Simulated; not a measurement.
# Eu2Ir2In8, PBE: a self-consistent calculation at fixed positions

Program: an electronic-structure code (development build), plane waves with its own PAW datasets. The cell matches entry 7032181 of the Crystallography Open Database, at 1.025 times its volume per atom.

## Input

Lengths are in Å, energies in eV and positions fractional. Keys for the starting density, mixing and convergence are left out.

```yaml
crystal:
  lattice:
    - [4.600097, 0.0, 0.0]
    - [2.300049, -8.600919, 0.0]
    - [0.0, 0.0, -7.366771]
  atoms:
    - { symbol: Eu, position: [0.3748, 0.2504, 0.75] }
    - { symbol: Eu, position: [0.6252, 0.7496, 0.25] }
    - { symbol: Ir, position: [0.71906, 0.56188, 0.75] }
    - { symbol: Ir, position: [0.28094, 0.43812, 0.25] }
    - { symbol: In, position: [0.18587, 0.62826, 0.9552] }
    - { symbol: In, position: [0.81413, 0.37174, 0.4552] }
    - { symbol: In, position: [0.81413, 0.37174, 0.0448] }
    - { symbol: In, position: [0.18587, 0.62826, 0.5448] }
    - { symbol: In, position: [0.56541, 0.86918, 0.75] }
    - { symbol: In, position: [0.43459, 0.13082, 0.25] }
    - { symbol: In, position: [0.0, 0.0, 0.0] }
    - { symbol: In, position: [0.0, 0.0, 0.5] }
kpoints:
  mp_grid: { grid: [4, 2, 3], shift: [0.5, 0.0, 0.5] }
magnetization:
  spin_polarized: false
scf:
  occupations: { method: fermi_dirac }
  lower_state_search: "off"
hamiltonian:
  pseudopotentials: { kind: paw }
  xc: pbe
basis:
  ecutwfc: 420
```

## Result

- Free energy: -86177.6863 eV per cell, -7181.4739 eV per atom (its zero depends on the PAW datasets)
- Energy extrapolated to zero smearing: -86176.7523 eV per cell
- Valence electrons: 172
- k-points at the start of the run: 8
- Spin: not polarised

Electrons near each atom are the smooth valence density's integral over a sphere (radii in Å: Eu 1.40, Ir 1.40, In 1.40). The spheres may overlap, only waves up to 11 Å⁻¹ are summed, and the values aren't ionic charges.

| Atom | Electrons |
|---|---|
| Eu 1 | 14.69 |
| Eu 2 | 14.69 |
| Ir 3 | 15.97 |
| Ir 4 | 15.97 |
| In 5 | 11.56 |
| In 6 | 11.56 |
| In 7 | 11.56 |
| In 8 | 11.56 |
| In 9 | 11.50 |
| In 10 | 11.50 |
| In 11 | 11.41 |
| In 12 | 11.41 |

Long-wave Fourier components of the smooth valence density, as its integral over the cell times exp(-iG·r), in electrons:

| h k l | d, Å | Re | Im |
|---|---|---|---|
| 0 1 0 | 8.601 | -22.4 | 0.00 |
| 0 1 1 | 5.595 | -7.68 | 0.00 |
| 0 1 -1 | 5.595 | 7.68 | 0.00 |
| 1 0 0 | 4.444 | -5.78 | 0.00 |
| 1 1 0 | 4.444 | -5.78 | 0.00 |
| 0 2 0 | 4.301 | 10.3 | 0.00 |
| 1 0 1 | 3.805 | -5.61 | 0.00 |
| 1 0 -1 | 3.805 | 5.61 | 0.00 |
| 1 1 1 | 3.805 | 5.61 | 0.00 |
| 1 1 -1 | 3.805 | -5.61 | 0.00 |
| 0 2 1 | 3.714 | 8.79 | 0.00 |
| 0 2 -1 | 3.714 | -8.79 | 0.00 |
| 0 0 2 | 3.683 | -16.4 | 0.00 |
| 1 2 0 | 3.588 | 7.50 | 0.00 |

This state isn't known to be the ground state.
